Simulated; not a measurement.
# K2Cu2F6, HSE06: a self-consistent calculation at fixed positions

Program: an electronic-structure code (development build), plane waves with its own PAW datasets. The cell is strained, with displaced atoms. It was generated, and needn't be a real material.

## Input

Lengths are in Å, energies in eV and positions fractional. Keys for the starting density, mixing and convergence are left out.

```yaml
crystal:
  lattice:
    - [-2.90039, 3.079127, 3.803841]
    - [3.074612, -2.960024, 3.844975]
    - [2.817257, 2.876891, -3.714956]
  atoms:
    - { symbol: K, position: [0.201695, 0.204955, 0.992599] }
    - { symbol: K, position: [0.784786, 0.766608, 0.003395] }
    - { symbol: Cu, position: [0.47568, 0.987378, 0.475786] }
    - { symbol: Cu, position: [0.021297, 0.520813, 0.551431] }
    - { symbol: F, position: [0.728063, 0.212656, 0.466941] }
    - { symbol: F, position: [0.235175, 0.678955, 0.480954] }
    - { symbol: F, position: [0.729276, 0.276197, 0.951615] }
    - { symbol: F, position: [0.221062, 0.25566, 0.548201] }
    - { symbol: F, position: [0.260547, 0.785131, 0.071071] }
    - { symbol: F, position: [0.709851, 0.648724, 0.454732] }
kpoints:
  mp_grid: { grid: [2, 2, 3], shift: [0, 0, 0] }
magnetization:
  spin_polarized: false
scf:
  occupations: { method: fermi_dirac }
hamiltonian:
  pseudopotentials: { kind: paw }
  xc: hse06
basis:
  ecutwfc: 420
```

## Result

The hybrid ran on the mesh above. Its free energy and density were then corrected to a 4×4×4 mesh, by adding the change that a PBE run showed between the two meshes.

- Free energy: -21176.4475 eV per cell, -2117.6448 eV per atom (its zero depends on the PAW datasets)
- Valence electrons: 98
- k-points at the start of the run: 8
- Spin: not polarised

Electrons near each atom are the smooth valence density's integral over a sphere (radii in Å: K 1.40, Cu 1.40, F 0.96). The spheres may overlap, only waves up to 11 Å⁻¹ are summed, and the values aren't ionic charges.

| Atom | Electrons |
|---|---|
| K 1 | 7.83 |
| K 2 | 7.87 |
| Cu 3 | 19.41 |
| Cu 4 | 19.26 |
| F 5 | 6.73 |
| F 6 | 6.81 |
| F 7 | 6.71 |
| F 8 | 6.73 |
| F 9 | 6.86 |
| F 10 | 6.72 |

Long-wave Fourier components of the smooth valence density, as the integral over the cell of the density times exp(-iG·r), in electrons:

| h k l | d, Å | Re | Im |
|---|---|---|---|
| 1 0 0 | 4.769 | 1.56 | -4.68 |
| 0 1 0 | 4.769 | -2.36 | 1.85 |
| 0 1 -1 | 4.625 | -0.06 | 5.49 |
| 1 0 -1 | 4.563 | 3.30 | -3.30 |
| 1 -1 0 | 4.247 | -31.8 | -2.79 |
| 0 0 1 | 4.125 | -31.1 | 0.08 |
| 1 1 -1 | 3.820 | 31.2 | 2.44 |
| 1 -1 1 | 2.976 | 27.5 | -2.92 |
| 1 -1 -1 | 2.943 | 28.7 | -3.73 |
| 1 1 0 | 2.881 | -24.7 | -2.67 |
| 0 2 -1 | 2.855 | -29.6 | 11.6 |
| 2 0 -1 | 2.826 | -26.7 | 0.26 |
| 1 1 -2 | 2.731 | -25.3 | -9.13 |
| 2 -1 0 | 2.541 | 8.12 | 5.44 |

This state isn't known to be the ground state.
